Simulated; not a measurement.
# Cd2Ba4, a composed functional: a self-consistent calculation at fixed positions

Program: an electronic-structure code (development build), plane waves with its own PAW datasets. The cell is strained, with displaced atoms. It was generated, and needn't be a real material.

## Input

Lengths are in Å, energies in eV and positions fractional. Keys for the starting density, mixing and convergence are left out.

```yaml
crystal:
  lattice:
    - [-0.025603, 8.417652, -0.0159]
    - [4.206101, -0.012801, 0.005269]
    - [2.087276, 2.112155, -7.58237]
  atoms:
    - { symbol: Cd, position: [0.98226, 0.967815, 0.018821] }
    - { symbol: Cd, position: [0.504024, 0.961843, 0.031159] }
    - { symbol: Ba, position: [0.188733, 0.410645, 0.243098] }
    - { symbol: Ba, position: [0.705671, 0.356084, 0.234651] }
    - { symbol: Ba, position: [0.316995, 0.647079, 0.734622] }
    - { symbol: Ba, position: [0.833398, 0.630247, 0.754469] }
kpoints:
  mp_grid: { grid: [3, 5, 3], shift: [0.0, 0.5, 0.0] }
magnetization:
  spin_polarized: false
scf:
  occupations: { method: fermi_dirac }
  lower_state_search: "off"
hamiltonian:
  pseudopotentials: { kind: paw }
  xc: { exchange: r2scan, correlation: pbe }
basis:
  ecutwfc: 500
```

## Result

- Free energy: -40391.8347 eV per cell, -6731.9724 eV per atom (its zero depends on the PAW datasets)
- Energy extrapolated to zero smearing: -40391.7440 eV per cell
- Valence electrons: 80
- k-points at the start of the run: 23
- Spin: not polarised

Electrons near each atom are the smooth valence density's integral over a sphere (radii in Å: Cd 1.40, Ba 1.40). The spheres may overlap, only waves up to 11 Å⁻¹ are summed, and the values aren't ionic charges.

| Atom | Electrons |
|---|---|
| Cd 1 | 18.80 |
| Cd 2 | 18.75 |
| Ba 3 | 7.37 |
| Ba 4 | 7.41 |
| Ba 5 | 7.34 |
| Ba 6 | 7.37 |

Long-wave Fourier components of the smooth valence density, as its integral over the cell times exp(-iG·r), in electrons:

| h k l | d, Å | Re | Im |
|---|---|---|---|
| 1 0 0 | 8.103 | 1.52 | 2.49 |
| 0 0 1 | 7.581 | 37.6 | -5.89 |
| 1 0 1 | 6.480 | 1.34 | 5.10 |
| 1 0 -1 | 4.912 | -0.41 | 2.05 |
| 2 0 1 | 4.059 | 16.3 | -0.78 |
| 0 1 0 | 4.056 | 16.8 | 8.05 |
| 2 0 0 | 4.051 | 17.3 | 4.70 |
| 0 1 1 | 4.050 | 16.8 | 2.17 |
| 1 0 2 | 3.858 | -0.35 | 5.00 |
| 0 0 2 | 3.791 | 10.2 | -11.4 |
| 1 -1 0 | 3.745 | -2.32 | 3.06 |
| 1 1 1 | 3.725 | 0.38 | 1.98 |
| 1 -1 -1 | 3.529 | -1.11 | -0.16 |
| 1 1 0 | 3.519 | 0.08 | 2.28 |

This state isn't known to be the ground state.
